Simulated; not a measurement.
# Na4Li2S10, PBE: a self-consistent calculation at fixed positions

Program: an electronic-structure code (development build), plane waves with its own PAW datasets. The cell is a known structure type with other elements put in, then strained and with its atoms displaced. It was generated, and needn't be a real material.

## Input

Lengths are in Å, energies in eV and positions fractional. Keys for the starting density, mixing and convergence are left out.

```yaml
crystal:
  lattice:
    - [7.045741, -0.017151, 0.026097]
    - [0.013629, 6.345684, -0.022568]
    - [-0.053271, -0.05673, 7.626276]
  atoms:
    - { symbol: Na, position: [0.504224, 0.002163, 0.188297] }
    - { symbol: Na, position: [0.022032, 0.473064, 0.464786] }
    - { symbol: Na, position: [0.573664, 0.02882, 0.702401] }
    - { symbol: Na, position: [0.902261, 0.536352, 0.907029] }
    - { symbol: Li, position: [0.351523, 0.567795, 0.899809] }
    - { symbol: Li, position: [0.112839, 0.043263, 0.815009] }
    - { symbol: S, position: [0.507877, 0.48909, 0.442991] }
    - { symbol: S, position: [0.006196, 0.980832, 0.162283] }
    - { symbol: S, position: [0.14497, 0.721001, 0.724011] }
    - { symbol: S, position: [0.868085, 0.241742, 0.691219] }
    - { symbol: S, position: [0.673673, 0.745517, 0.426961] }
    - { symbol: S, position: [0.316296, 0.194557, 0.445952] }
    - { symbol: S, position: [0.14864, 0.679207, 0.165697] }
    - { symbol: S, position: [0.84623, 0.245105, 0.193801] }
    - { symbol: S, position: [0.350962, 0.250174, 0.948254] }
    - { symbol: S, position: [0.626258, 0.742533, 0.938063] }
kpoints:
  mp_grid: { grid: [3, 3, 3], shift: [0.0, 0.5, 0.0] }
magnetization:
  spin_polarized: false
scf:
  occupations: { method: fermi_dirac, width: 0.0407 }
  lower_state_search: "off"
hamiltonian:
  pseudopotentials: { kind: paw }
  xc: pbe
basis:
  ecutwfc: 420
```

## Result

- Free energy: -15375.7684 eV per cell, -960.9855 eV per atom (its zero depends on the PAW datasets)
- Energy extrapolated to zero smearing: -15375.7146 eV per cell
- Valence electrons: 102
- k-points at the start of the run: 14
- Spin: not polarised

Electrons near each atom are the smooth valence density's integral over a sphere (radii in Å: Na 1.40, Li 1.40, S 1.32). The spheres may overlap, only waves up to 11 Å⁻¹ are summed, and the values aren't ionic charges.

| Atom | Electrons |
|---|---|
| Na 1 | 8.40 |
| Na 2 | 8.43 |
| Na 3 | 8.42 |
| Na 4 | 8.61 |
| Li 5 | 3.52 |
| Li 6 | 3.11 |
| S 7 | 5.26 |
| S 8 | 5.35 |
| S 9 | 5.20 |
| S 10 | 5.17 |
| S 11 | 5.30 |
| S 12 | 5.10 |
| S 13 | 5.17 |
| S 14 | 5.28 |
| S 15 | 5.16 |
| S 16 | 5.18 |

Long-wave Fourier components of the smooth valence density, as its integral over the cell times exp(-iG·r), in electrons:

| h k l | d, Å | Re | Im |
|---|---|---|---|
| 0 0 1 | 7.626 | 2.64 | 1.38 |
| 1 0 0 | 7.046 | 1.21 | 2.93 |
| 0 1 0 | 6.345 | -1.05 | -0.79 |
| 1 0 -1 | 5.184 | 3.78 | -1.38 |
| 1 0 1 | 5.167 | -0.92 | 1.58 |
| 0 1 -1 | 4.904 | 5.17 | 8.86 |
| 0 1 1 | 4.851 | 4.57 | 2.18 |
| 1 -1 0 | 4.716 | -17.6 | 1.05 |
| 1 1 0 | 4.714 | -19.6 | 0.95 |
| 1 1 -1 | 4.029 | 3.64 | 0.77 |
| 1 -1 1 | 4.022 | 1.28 | -8.57 |
| 1 -1 -1 | 4.000 | -0.38 | -1.39 |
| 1 1 1 | 3.991 | 1.27 | -2.22 |
| 0 0 2 | 3.813 | -1.65 | 4.17 |

This state isn't known to be the ground state.
